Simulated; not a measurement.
# O3TiLa, r2SCANh: a self-consistent calculation at fixed positions

Program: an electronic-structure code (development build), plane waves with its own PAW datasets. The cell is strained, with displaced atoms. It was generated, and needn't be a real material.

## Input

Lengths are in Å, energies in eV and positions fractional. Keys for the starting density, mixing and convergence are left out.

```yaml
crystal:
  lattice:
    - [3.872466, 0.000155, 0.000198]
    - [0.000155, 3.872027, -1.1e-05]
    - [0.000198, -1.1e-05, 3.872359]
  atoms:
    - { symbol: O, position: [0.513645, 0.453841, 0.058373] }
    - { symbol: O, position: [0.00302, 0.54605, 0.510499] }
    - { symbol: O, position: [0.478784, 0.018827, 0.534893] }
    - { symbol: Ti, position: [0.458568, 0.483135, 0.5295], spin: 0.7 }
    - { symbol: La, position: [0.007156, 0.027032, 0.012982] }
  symmetry: { detect: false, time_reversal: true }
kpoints:
  mp_grid: { grid: [3, 3, 3], shift: [0, 0, 0] }
magnetization:
  spin_polarized: true
scf:
  occupations: { method: cold, width: 0.1991 }
hamiltonian:
  pseudopotentials: { kind: paw }
  xc: r2scanh
basis:
  ecutwfc: 500
```

## Result

The hybrid ran on the mesh above. Its free energy and density were then corrected to a 5×5×5 mesh, by adding the change that an r2SCAN run showed between the two meshes.

- Free energy: -10482.2508 eV per cell, -2096.4502 eV per atom (its zero depends on the PAW datasets)
- Valence electrons: 41
- k-points at the start of the run: 14
- Spin: collinear
- Total spin moment of the cell: about -0.2 μB

Electrons near each atom are the smooth valence density's integral over a sphere (radii in Å: O 0.95, Ti 1.40, La 1.40). The spheres may overlap, only waves up to 11 Å⁻¹ are summed, and the values aren't ionic charges. The spin moments are the program's own, from other spheres that don't overlap.

| Atom | Electrons | Spin moment, μB |
|---|---|---|
| O 1 | 5.84 | -0.01 |
| O 2 | 5.84 | 0.00 |
| O 3 | 5.85 | 0.00 |
| Ti 4 | 12.71 | -0.08 |
| La 5 | 8.17 | -0.02 |

Long-wave Fourier components of the smooth valence density, as its integral over the cell times exp(-iG·r), in electrons:

| h k l | d, Å | Re | Im |
|---|---|---|---|
| 1 0 0 | 3.873 | -7.71 | -2.84 |
| 0 0 1 | 3.872 | -8.09 | 0.74 |
| 0 1 0 | 3.872 | -7.67 | -2.51 |
| 1 0 1 | 2.738 | 6.24 | 1.97 |
| 1 1 0 | 2.738 | 5.41 | 3.81 |
| 1 0 -1 | 2.738 | 5.08 | 3.13 |
| 0 1 -1 | 2.738 | 6.34 | -2.38 |
| 0 1 1 | 2.738 | 5.70 | -1.12 |
| 1 -1 0 | 2.738 | 5.76 | -2.33 |
| 1 1 1 | 2.236 | 6.82 | -4.22 |
| 1 -1 1 | 2.236 | 6.18 | -1.31 |
| 1 1 -1 | 2.236 | 7.24 | -1.29 |
| 1 -1 -1 | 2.236 | 6.87 | 1.33 |
| 2 0 0 | 1.936 | 13.9 | 2.33 |

This state isn't known to be the ground state. A hybrid can settle in a wrong state on a partly filled d or f shell, so these values are doubtful.
